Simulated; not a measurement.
# Si6La10, a composed functional: a self-consistent calculation at fixed positions

Program: an electronic-structure code (development build), plane waves with its own PAW datasets. The cell matches entry 1531377 of the Crystallography Open Database, at 0.989 times its volume per atom.

## Input

Lengths are in Å, energies in eV and positions fractional. Keys for the starting density, mixing and convergence are left out.

```yaml
crystal:
  lattice:
    - [-3.97283837, 3.97283837, 7.02668392]
    - [3.97283837, -3.97283837, 7.02668392]
    - [3.97283837, 3.97283837, -7.02668392]
  atoms:
    - { symbol: Si, position: [0.25, 0.25, 0.0] }
    - { symbol: Si, position: [0.75, 0.75, 0.0] }
    - { symbol: Si, position: [0.8865, 0.3865, 0.273] }
    - { symbol: Si, position: [0.3865, 0.1135, 0.5] }
    - { symbol: Si, position: [0.1135, 0.6135, 0.727] }
    - { symbol: Si, position: [0.6135, 0.8865, 0.5] }
    - { symbol: La, position: [0.0, 0.0, 0.0] }
    - { symbol: La, position: [0.5, 0.5, 0.0] }
    - { symbol: La, position: [0.8235, 0.3235, 0.8538] }
    - { symbol: La, position: [0.3235, 0.4697, 0.5] }
    - { symbol: La, position: [0.4697, 0.9697, 0.1462] }
    - { symbol: La, position: [0.9697, 0.8235, 0.5] }
    - { symbol: La, position: [0.6765, 0.5303, 0.5] }
    - { symbol: La, position: [0.1765, 0.6765, 0.1462] }
    - { symbol: La, position: [0.0303, 0.1765, 0.5] }
    - { symbol: La, position: [0.5303, 0.0303, 0.8538] }
kpoints:
  mp_grid: { grid: [3, 3, 3], shift: [0.0, 0.0, 0.0] }
magnetization:
  spin_polarized: false
scf:
  occupations: { method: gaussian, width: 0.0195 }
  lower_state_search: "off"
hamiltonian:
  pseudopotentials: { kind: paw }
  xc:
    exchange: { pbe: { weight: 1.0, kappa: 0.513, mu: 0.2768 } }
    correlation: pbe
basis:
  ecutwfc: 420
```

## Result

- Free energy: -66764.8486 eV per cell, -4172.8030 eV per atom (its zero depends on the PAW datasets)
- Energy extrapolated to zero smearing: -66764.8467 eV per cell
- Valence electrons: 134
- k-points at the start of the run: 6
- Spin: not polarised

Electrons near each atom are the smooth valence density's integral over a sphere (radii in Å: Si 1.40, La 1.40). The spheres may overlap, only waves up to 11 Å⁻¹ are summed, and the values aren't ionic charges.

| Atom | Electrons |
|---|---|
| Si 1 | 3.18 |
| Si 2 | 3.18 |
| Si 3 | 3.35 |
| Si 4 | 3.35 |
| Si 5 | 3.35 |
| Si 6 | 3.35 |
| La 7 | 8.30 |
| La 8 | 8.30 |
| La 9 | 8.27 |
| La 10 | 8.27 |
| La 11 | 8.27 |
| La 12 | 8.27 |
| La 13 | 8.27 |
| La 14 | 8.27 |
| La 15 | 8.27 |
| La 16 | 8.27 |

Long-wave Fourier components of the smooth valence density, as its integral over the cell times exp(-iG·r), in electrons:

| h k l | d, Å | Re | Im |
|---|---|---|---|
| 1 1 -1 | 7.027 | 5.33 | 0.00 |
| 0 0 1 | 5.618 | 2.60 | 0.00 |
| 1 -1 0 | 5.618 | 2.60 | 0.00 |
| 2 0 -1 | 4.388 | 5.83 | 0.00 |
| 0 2 -1 | 4.388 | 5.83 | 0.00 |
| 1 1 0 | 4.388 | 5.83 | 0.00 |
| 1 1 -2 | 4.388 | 5.83 | 0.00 |
| 1 -1 1 | 3.973 | -11.9 | 0.00 |
| 1 -1 -1 | 3.973 | -11.9 | 0.00 |
| 2 2 -2 | 3.513 | -14.8 | 0.00 |
| 0 2 0 | 3.458 | 13.9 | 0.00 |
| 0 2 -2 | 3.458 | 13.9 | 0.00 |
| 2 0 0 | 3.458 | 13.9 | 0.00 |
| 2 0 -2 | 3.458 | 13.9 | 0.00 |

This state isn't known to be the ground state.
